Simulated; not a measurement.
# GdSn, a composed functional: a self-consistent calculation at fixed positions

Program: an electronic-structure code (development build), plane waves with its own PAW datasets. The cell is a known structure type with other elements put in, then strained and with its atoms displaced. It was generated, and needn't be a real material.

## Input

Lengths are in Å, energies in eV and positions fractional. Keys for the starting density, mixing and convergence are left out.

```yaml
crystal:
  lattice:
    - [0.003352, 3.118132, 3.086153]
    - [3.099696, 0.018049, 3.071455]
    - [3.096755, 3.100494, 0.02099]
  atoms:
    - { symbol: Gd, position: [0.978448, 0.983102, 0.024394], spin: 7.0 }
    - { symbol: Sn, position: [0.522769, 0.48975, 0.471455] }
kpoints:
  mp_grid: { grid: [3, 3, 3], shift: [0, 0, 0] }
magnetization:
  spin_polarized: true
scf:
  occupations: { method: gaussian, width: 0.0443 }
hamiltonian:
  pseudopotentials: { kind: paw }
  xc:
    exchange: pbe
    correlation: pbe
    exx: [{ coeff: 0.169, omega: 0.856 }, { coeff: 0.034 }]
basis:
  ecutwfc: 420
```

## Result

The hybrid ran on the mesh above. Its free energy and density were then corrected to a 5×5×5 mesh, by adding the change that a PBE run showed between the two meshes.

- Free energy: -15361.2826 eV per cell, -7680.6413 eV per atom (its zero depends on the PAW datasets)
- Valence electrons: 32
- k-points at the start of the run: 14
- Spin: collinear
- Total spin moment of the cell: about 7.3 μB

Electrons near each atom are the smooth valence density's integral over a sphere (radii in Å: Gd 1.40, Sn 1.40). The spheres may overlap, only waves up to 11 Å⁻¹ are summed, and the values aren't ionic charges. The spin moments are the program's own, from other spheres that don't overlap.

| Atom | Electrons | Spin moment, μB |
|---|---|---|
| Gd 1 | 15.70 | 7.05 |
| Sn 2 | 12.42 | -0.04 |

Long-wave Fourier components of the smooth valence density, as its integral over the cell times exp(-iG·r), in electrons:

| h k l | d, Å | Re | Im |
|---|---|---|---|
| 1 1 1 | 3.582 | 2.46 | 0.10 |
| 1 0 0 | 3.577 | 2.45 | 2.95 |
| 0 1 0 | 3.554 | 2.40 | 0.65 |
| 0 0 1 | 3.550 | 2.46 | -3.48 |
| 1 0 1 | 3.100 | 19.0 | 0.12 |
| 0 1 1 | 3.096 | 18.7 | 1.53 |
| 1 1 0 | 3.068 | 18.5 | 1.84 |
| 2 1 1 | 2.193 | 13.1 | 1.40 |
| 1 1 2 | 2.191 | 13.0 | 1.13 |
| 1 -1 0 | 2.191 | 13.1 | -0.99 |
| 1 2 1 | 2.182 | 13.0 | 2.38 |
| 1 0 -1 | 2.177 | 12.5 | 0.26 |
| 0 1 -1 | 2.168 | 12.8 | 1.22 |
| 2 1 2 | 1.874 | 1.19 | -0.23 |

This state isn't known to be the ground state.
